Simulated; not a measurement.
# Pb2Eu2Sn, r2SCAN: a self-consistent calculation at fixed positions

Program: an electronic-structure code (development build), plane waves with its own PAW datasets. The cell is a crystal's, with a point defect. It was generated, and needn't be a real material.

## Input

Lengths are in Å, energies in eV and positions fractional. Keys for the starting density, mixing and convergence are left out.

```yaml
crystal:
  lattice:
    - [7.202179, -0.036993, 0.122823]
    - [-0.036993, 7.249689, -0.033783]
    - [0.099742, -0.027434, 5.856844]
  atoms:
    - { symbol: Pb, position: [0.481752, 0.477831, 0.999771] }
    - { symbol: Pb, position: [0.001338, 0.024127, 0.990184] }
    - { symbol: Eu, position: [0.998942, 0.494373, 0.493755] }
    - { symbol: Eu, position: [0.485223, 0.018437, 0.472469] }
    - { symbol: Sn, position: [0.659041, 0.176608, 0.026305] }
kpoints:
  mp_grid: { grid: [3, 3, 3], shift: [0.5, 0.0, 0.5] }
magnetization:
  spin_polarized: false
scf:
  occupations: { method: fermi_dirac }
  lower_state_search: standard
hamiltonian:
  pseudopotentials: { kind: paw }
  xc: r2scan
basis:
  ecutwfc: 500
```

## Result

- Free energy: -47422.4257 eV per cell, -9484.4851 eV per atom (its zero depends on the PAW datasets)
- Energy extrapolated to zero smearing: -47422.2273 eV per cell
- Valence electrons: 76
- k-points at the start of the run: 14
- Spin: not polarised

Electrons near each atom are the smooth valence density's integral over a sphere (radii in Å: Pb 1.40, Eu 1.40, Sn 1.40). The spheres may overlap, only waves up to 11 Å⁻¹ are summed, and the values aren't ionic charges.

| Atom | Electrons |
|---|---|
| Pb 1 | 12.03 |
| Pb 2 | 11.96 |
| Eu 3 | 14.60 |
| Eu 4 | 14.64 |
| Sn 5 | 12.43 |

Long-wave Fourier components of the smooth valence density, as its integral over the cell times exp(-iG·r), in electrons:

| h k l | d, Å | Re | Im |
|---|---|---|---|
| 0 1 0 | 7.249 | 5.56 | -17.2 |
| 1 0 0 | 7.199 | -6.69 | 7.75 |
| 0 0 1 | 5.854 | 7.43 | -4.23 |
| 1 -1 0 | 5.134 | -15.5 | -2.27 |
| 1 1 0 | 5.083 | 0.92 | 10.6 |
| 1 0 1 | 4.619 | -4.70 | 12.1 |
| 0 1 -1 | 4.575 | 6.72 | -8.72 |
| 0 1 1 | 4.534 | 3.13 | -12.4 |
| 1 0 -1 | 4.468 | -7.22 | 5.38 |
| 1 -1 1 | 3.920 | 31.0 | 6.77 |
| 1 1 1 | 3.872 | 47.6 | 11.6 |
| 1 1 -1 | 3.805 | 44.0 | 7.11 |
| 1 -1 -1 | 3.802 | 31.7 | -2.54 |
| 0 2 0 | 3.625 | 33.3 | -9.57 |

This state isn't known to be the ground state.
